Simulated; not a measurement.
# Co3S2Ca2, r2SCAN: a self-consistent calculation at fixed positions

Program: an electronic-structure code (development build), plane waves with its own PAW datasets. The cell is a known structure type with other elements put in, at an estimated volume. It was generated, and needn't be a real material.

## Input

Lengths are in Å, energies in eV and positions fractional. Keys for the starting density, mixing and convergence are left out.

```yaml
crystal:
  lattice:
    - [2.70828612, 4.69088481, 0.0]
    - [-2.70828612, 4.69088481, 0.0]
    - [0.0, -3.12725317, 4.42413058]
  atoms:
    - { symbol: Co, position: [0.0, 0.0, 0.5], spin: 3.0 }
    - { symbol: Co, position: [0.5, 0.0, 0.5], spin: 3.0 }
    - { symbol: Co, position: [0.0, 0.5, 0.5], spin: 3.0 }
    - { symbol: S, position: [0.283, 0.283, 0.849], spin: 0.0 }
    - { symbol: S, position: [0.717, 0.717, 0.151], spin: 0.0 }
    - { symbol: Ca, position: [0.5, 0.5, 0.5], spin: 0.0 }
    - { symbol: Ca, position: [0.0, 0.0, 0.0], spin: 0.0 }
kpoints:
  mp_grid: { grid: [4, 4, 4], shift: [0.0, 0.0, 0.0] }
magnetization:
  spin_polarized: true
scf:
  occupations: { method: fermi_dirac }
hamiltonian:
  pseudopotentials: { kind: paw }
  xc: r2scan
basis:
  ecutwfc: 500
```

## Result

- Free energy: -20852.7643 eV per cell, -2978.9663 eV per atom (its zero depends on the PAW datasets)
- Energy extrapolated to zero smearing: -20852.6823 eV per cell
- Valence electrons: 83
- k-points at the start of the run: 13
- Spin: collinear
- Total spin moment of the cell: about 3.1 μB

Electrons near each atom are the smooth valence density's integral over a sphere (radii in Å: Co 1.39, S 1.32, Ca 1.40). The spheres may overlap, only waves up to 11 Å⁻¹ are summed, and the values aren't ionic charges. The spin moments are the program's own, from other spheres that don't overlap.

| Atom | Electrons | Spin moment, μB |
|---|---|---|
| Co 1 | 17.09 | 1.18 |
| Co 2 | 17.09 | 1.18 |
| Co 3 | 17.09 | 1.18 |
| S 4 | 5.60 | 0.03 |
| S 5 | 5.60 | 0.03 |
| Ca 6 | 8.77 | -0.08 |
| Ca 7 | 8.74 | -0.09 |

Long-wave Fourier components of the smooth valence density, as its integral over the cell times exp(-iG·r), in electrons:

| h k l | d, Å | Re | Im |
|---|---|---|---|
| 0 0 1 | 4.424 | -39.3 | 0.00 |
| 1 0 0 | 4.423 | 13.0 | 0.00 |
| 1 1 -1 | 4.423 | 13.0 | 0.00 |
| 0 1 0 | 4.423 | 13.0 | 0.00 |
| 1 0 -1 | 3.830 | -7.15 | 0.00 |
| 0 1 -1 | 3.830 | -7.15 | 0.00 |
| 1 1 0 | 3.830 | -7.15 | 0.00 |
| 0 1 1 | 2.709 | 1.10 | 0.00 |
| 1 0 1 | 2.709 | 1.10 | 0.00 |
| 1 1 -2 | 2.709 | 1.10 | 0.00 |
| 2 1 -1 | 2.708 | 2.60 | 0.00 |
| 1 2 -1 | 2.708 | 2.60 | 0.00 |
| 1 -1 0 | 2.708 | 2.60 | 0.00 |
| 1 1 1 | 2.310 | 8.12 | 0.00 |

This state isn't known to be the ground state.
